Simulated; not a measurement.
# Si6C6, r2SCAN: a self-consistent calculation at fixed positions

Program: an electronic-structure code (development build), plane waves with its own PAW datasets. The cell is a crystal's, with a point defect. It was generated, and needn't be a real material.

## Input

Lengths are in Å, energies in eV and positions fractional. Keys for the starting density, mixing and convergence are left out.

```yaml
crystal:
  lattice:
    - [1.509327, 2.698197, -0.029781]
    - [-1.449293, 2.663537, 0.020921]
    - [-0.248894, -0.025112, 14.892661]
  atoms:
    - { symbol: Si, position: [0.986481, 0.00622, 0.999028] }
    - { symbol: C, position: [0.967886, 0.023795, 0.498485] }
    - { symbol: Si, position: [0.310385, 0.34288, 0.155579] }
    - { symbol: Si, position: [0.677276, 0.658721, 0.665101] }
    - { symbol: Si, position: [0.646177, 0.679859, 0.333728] }
    - { symbol: Si, position: [0.32897, 0.339245, 0.831459] }
    - { symbol: C, position: [0.333846, 0.33575, 0.040801] }
    - { symbol: C, position: [0.654777, 0.667693, 0.540723] }
    - { symbol: C, position: [0.676293, 0.648211, 0.19754] }
    - { symbol: C, position: [0.326088, 0.347573, 0.706224] }
    - { symbol: C, position: [0.003356, 0.997531, 0.372687] }
    - { symbol: Si, position: [0.995753, 0.991885, 0.873964] }
kpoints:
  mp_grid: { grid: [7, 7, 2], shift: [0.5, 0.0, 0.5] }
magnetization:
  spin_polarized: false
scf:
  occupations: { method: fermi_dirac }
  lower_state_search: "off"
hamiltonian:
  pseudopotentials: { kind: paw }
  xc: r2scan
basis:
  ecutwfc: 500
```

## Result

- Free energy: -5331.4375 eV per cell, -444.2865 eV per atom (its zero depends on the PAW datasets)
- Energy extrapolated to zero smearing: -5331.4345 eV per cell
- Valence electrons: 48
- k-points at the start of the run: 49
- Spin: not polarised

Electrons near each atom are the smooth valence density's integral over a sphere (radii in Å: Si 1.40, C 1.06). The spheres may overlap, only waves up to 11 Å⁻¹ are summed, and the values aren't ionic charges.

| Atom | Electrons |
|---|---|
| Si 1 | 5.00 |
| C 2 | 3.49 |
| Si 3 | 5.07 |
| Si 4 | 4.76 |
| Si 5 | 4.55 |
| Si 6 | 5.43 |
| C 7 | 4.51 |
| C 8 | 3.75 |
| C 9 | 4.28 |
| C 10 | 4.37 |
| C 11 | 4.19 |
| Si 12 | 5.70 |

Long-wave Fourier components of the smooth valence density, as its integral over the cell times exp(-iG·r), in electrons:

| h k l | d, Å | Re | Im |
|---|---|---|---|
| 0 0 1 | 14.886 | 0.21 | 0.09 |
| 0 0 2 | 7.443 | 0.93 | -0.90 |
| 0 0 3 | 4.962 | -0.53 | -1.48 |
| 0 0 4 | 3.721 | 0.69 | 0.13 |
| 0 0 5 | 2.977 | -0.44 | 1.38 |
| 1 1 0 | 2.680 | 0.23 | 0.50 |
| 1 1 -1 | 2.639 | 0.76 | 4.72 |
| 1 1 1 | 2.637 | -5.30 | 2.85 |
| 1 0 0 | 2.614 | 0.01 | -0.08 |
| 1 0 -1 | 2.589 | -4.71 | -2.76 |
| 0 1 0 | 2.564 | -0.56 | -0.51 |
| 1 0 1 | 2.561 | 0.77 | -4.58 |
| 0 1 1 | 2.539 | 0.21 | -4.15 |
| 1 1 -2 | 2.524 | 3.06 | -4.76 |

This state isn't known to be the ground state.
